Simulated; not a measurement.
# NiTlF6, r2SCAN with spin-orbit coupling: a self-consistent calculation at fixed positions

Program: an electronic-structure code (development build), plane waves with its own PAW datasets. The cell is a known structure type with other elements put in, then strained and with its atoms displaced. It was generated, and needn't be a real material.

## Input

Lengths are in Å, energies in eV and positions fractional. Keys for the starting density, mixing and convergence are left out.

```yaml
crystal:
  lattice:
    - [0.014394, 4.289596, 4.250978]
    - [4.272088, 0.008636, 4.256737]
    - [4.204215, 4.227482, 0.076508]
  atoms:
    - { symbol: Ni, position: [0.00348, 0.011988, 0.996632], spin: 2, spin_axis: [0.70509, 0.709, 0.01283] }
    - { symbol: Tl, position: [0.468247, 0.527452, 0.512802] }
    - { symbol: F, position: [0.74384, 0.273089, 0.231908] }
    - { symbol: F, position: [0.214428, 0.803164, 0.248958] }
    - { symbol: F, position: [0.223793, 0.770729, 0.748211] }
    - { symbol: F, position: [0.749282, 0.251416, 0.737195] }
    - { symbol: F, position: [0.220878, 0.282019, 0.762231] }
    - { symbol: F, position: [0.717308, 0.748587, 0.264891] }
kpoints:
  mp_grid: { grid: [4, 4, 4], shift: [0.0, 0.5, 0.0] }
magnetization:
  noncollinear: true
  spin_orbit: true
scf:
  occupations: { method: fermi_dirac }
hamiltonian:
  pseudopotentials: { kind: paw_fr }
  xc: r2scan
basis:
  ecutwfc: 500
```

## Result

- Free energy: -22123.3484 eV per cell, -2765.4185 eV per atom (its zero depends on the PAW datasets)
- Energy extrapolated to zero smearing: -22123.2861 eV per cell
- Valence electrons: 73
- k-points at the start of the run: 64
- Spin: spinor wavefunctions
- Total spin moment of the cell: about (1.7, 1.8, 0.0) μB

Electrons near each atom are the smooth valence density's integral over a sphere (radii in Å: Ni 1.38, Tl 1.40, F 0.96). The spheres may overlap, only waves up to 11 Å⁻¹ are summed, and the values aren't ionic charges. The spin moments are the program's own, under a smooth weight round each atom that overlaps its neighbours', so an atom can show some of a neighbour's spin and they needn't add up to the total.

| Atom | Electrons | Spin moment (x, y, z), μB |
|---|---|---|
| Ni 1 | 16.85 | 1.38, 1.39, 0.03 |
| Tl 2 | 11.37 | 0.01, 0.01, 0.00 |
| F 3 | 6.63 | 0.12, 0.12, 0.00 |
| F 4 | 6.67 | 0.14, 0.14, 0.00 |
| F 5 | 6.72 | 0.08, 0.08, 0.00 |
| F 6 | 6.65 | 0.08, 0.08, 0.00 |
| F 7 | 6.70 | 0.05, 0.05, 0.00 |
| F 8 | 6.70 | 0.01, 0.01, 0.00 |

Long-wave Fourier components of the smooth valence density, as its integral over the cell times exp(-iG·r), in electrons:

| h k l | d, Å | Re | Im |
|---|---|---|---|
| 1 1 1 | 4.927 | 3.00 | -0.66 |
| 0 1 0 | 4.913 | 6.59 | 0.23 |
| 1 0 0 | 4.904 | 8.14 | -1.97 |
| 0 0 1 | 4.809 | 5.99 | 1.12 |
| 1 0 1 | 4.253 | 36.2 | 2.48 |
| 0 1 1 | 4.230 | 35.3 | -5.89 |
| 1 1 0 | 4.215 | 36.1 | -3.61 |
| 2 1 1 | 3.019 | 9.17 | -2.28 |
| 1 -1 0 | 3.019 | 9.23 | 0.72 |
| 1 2 1 | 3.015 | 8.55 | -3.39 |
| 1 1 2 | 2.980 | 8.96 | -3.73 |
| 0 1 -1 | 2.969 | 9.04 | -1.62 |
| 1 0 -1 | 2.957 | 9.04 | -1.39 |
| 2 0 1 | 2.578 | 5.58 | -2.50 |

This state isn't known to be the ground state.
